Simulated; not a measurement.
# Ni3I6, PBE: a self-consistent calculation at fixed positions

Program: an electronic-structure code (development build), plane waves with its own PAW datasets. The cell is a slab in vacuum. It was generated, and needn't be a real material.

## Input

Lengths are in Å, energies in eV and positions fractional. Keys for the starting density, mixing and convergence are left out.

```yaml
crystal:
  lattice:
    - [4.021363, 0.0, 0.0]
    - [1.754443, 6.875058, 0.0]
    - [0.0, 0.0, 18.949723]
  atoms:
    - { symbol: Ni, position: [0.726028, 0.933103, 0.083596] }
    - { symbol: Ni, position: [0.296002, 0.836919, 0.270887] }
    - { symbol: Ni, position: [0.913915, 0.780767, 0.469279] }
    - { symbol: I, position: [0.382544, 0.720395, 0.131708] }
    - { symbol: I, position: [0.991578, 0.593544, 0.318377] }
    - { symbol: I, position: [0.540683, 0.484353, 0.484904] }
    - { symbol: I, position: [0.117674, 0.24506, 0.046845] }
    - { symbol: I, position: [0.710484, 0.151915, 0.226842] }
    - { symbol: I, position: [0.290026, 0.990517, 0.40696] }
kpoints:
  mp_grid: { grid: [5, 3, 1], shift: [0.0, 0.5, 0.0] }
magnetization:
  spin_polarized: false
scf:
  occupations: { method: fermi_dirac }
  lower_state_search: "off"
hamiltonian:
  pseudopotentials: { kind: paw }
  xc: pbe
basis:
  ecutwfc: 420
```

## Result

- Free energy: -62594.5647 eV per cell, -6954.9516 eV per atom (its zero depends on the PAW datasets)
- Energy extrapolated to zero smearing: -62594.2840 eV per cell
- Valence electrons: 156
- k-points at the start of the run: 8
- Spin: not polarised

Electrons near each atom are the smooth valence density's integral over a sphere (radii in Å: Ni 1.38, I 1.40). The spheres may overlap, only waves up to 11 Å⁻¹ are summed, and the values aren't ionic charges.

| Atom | Electrons |
|---|---|
| Ni 1 | 17.12 |
| Ni 2 | 17.18 |
| Ni 3 | 17.06 |
| I 4 | 15.06 |
| I 5 | 15.04 |
| I 6 | 14.99 |
| I 7 | 14.98 |
| I 8 | 14.99 |
| I 9 | 15.01 |

Long-wave Fourier components of the smooth valence density, as its integral over the cell times exp(-iG·r), in electrons:

| h k l | d, Å | Re | Im |
|---|---|---|---|
| 0 0 1 | 18.950 | -12.2 | -89.8 |
| 0 0 2 | 9.475 | 16.1 | -3.56 |
| 0 1 0 | 6.875 | 21.2 | 32.9 |
| 0 1 1 | 6.463 | 39.4 | -40.1 |
| 0 1 -1 | 6.463 | -6.60 | -1.96 |
| 0 0 3 | 6.317 | -13.5 | -32.1 |
| 0 1 2 | 5.564 | -13.7 | -11.6 |
| 0 1 -2 | 5.564 | 1.88 | 4.64 |
| 0 0 4 | 4.737 | 21.3 | -11.9 |
| 0 1 3 | 4.651 | 12.4 | -26.3 |
| 0 1 -3 | 4.651 | -4.46 | -0.76 |
| 0 1 4 | 3.901 | -7.88 | -5.08 |
| 0 1 -4 | 3.901 | -8.31 | -12.6 |
| 1 0 0 | 3.897 | 0.68 | -4.52 |

This state isn't known to be the ground state.
